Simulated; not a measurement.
# Ir4Cm2, a composed functional: a self-consistent calculation at fixed positions

Program: an electronic-structure code (development build), plane waves with its own PAW datasets. The cell is disordered. It was generated, and needn't be a real material.

## Input

Lengths are in Å, energies in eV and positions fractional. Keys for the starting density, mixing and convergence are left out.

```yaml
crystal:
  lattice:
    - [4.51124, -0.108071, -0.760496]
    - [0.457951, 4.98481, 1.247841]
    - [-0.134228, -0.22175, 4.852561]
  atoms:
    - { symbol: Ir, position: [0.495318, 0.59386, 0.306187] }
    - { symbol: Ir, position: [0.018739, 0.265106, 0.43021] }
    - { symbol: Ir, position: [0.043239, 0.747541, 0.489942] }
    - { symbol: Ir, position: [0.660277, 0.986448, 0.6915] }
    - { symbol: Cm, position: [0.729638, 0.45065, 0.878217] }
    - { symbol: Cm, position: [0.235823, 0.070705, 0.998516] }
kpoints:
  mp_grid: { grid: [4, 4, 4], shift: [0.0, 0.5, 0.0] }
magnetization:
  spin_polarized: false
scf:
  occupations: { method: fermi_dirac, width: 0.0828 }
  lower_state_search: standard
hamiltonian:
  pseudopotentials: { kind: paw }
  xc: { exchange: r2scan, correlation: pbesol }
basis:
  ecutwfc: 500
```

## Result

- Free energy: -80270.7319 eV per cell, -13378.4553 eV per atom (its zero depends on the PAW datasets)
- Energy extrapolated to zero smearing: -80270.6175 eV per cell
- Valence electrons: 104
- k-points at the start of the run: 32
- Spin: not polarised

Electrons near each atom are the smooth valence density's integral over a sphere (radii in Å: Ir 1.40, Cm 1.40). The spheres may overlap, only waves up to 11 Å⁻¹ are summed, and the values aren't ionic charges.

| Atom | Electrons |
|---|---|
| Ir 1 | 16.15 |
| Ir 2 | 16.29 |
| Ir 3 | 16.19 |
| Ir 4 | 16.23 |
| Cm 5 | 15.91 |
| Cm 6 | 15.82 |

Long-wave Fourier components of the smooth valence density, as its integral over the cell times exp(-iG·r), in electrons:

| h k l | d, Å | Re | Im |
|---|---|---|---|
| 0 1 0 | 5.050 | 0.10 | -1.28 |
| 0 0 1 | 4.669 | -11.9 | 2.80 |
| 1 0 0 | 4.482 | 5.11 | 5.71 |
| 0 1 1 | 3.840 | 6.58 | 1.95 |
| 1 0 -1 | 3.616 | 2.62 | -0.75 |
| 1 1 0 | 3.464 | 4.10 | -17.4 |
| 1 -1 0 | 3.250 | 4.41 | -2.87 |
| 0 1 -1 | 3.126 | -0.48 | -21.4 |
| 1 -1 -1 | 3.099 | -2.42 | -6.87 |
| 1 0 1 | 2.951 | -28.1 | -3.00 |
| 1 1 -1 | 2.803 | 7.60 | -6.49 |
| 1 1 1 | 2.762 | -10.7 | -24.8 |
| 0 2 0 | 2.525 | 6.16 | -6.50 |
| 0 2 1 | 2.438 | 9.76 | 10.7 |

This state isn't known to be the ground state.
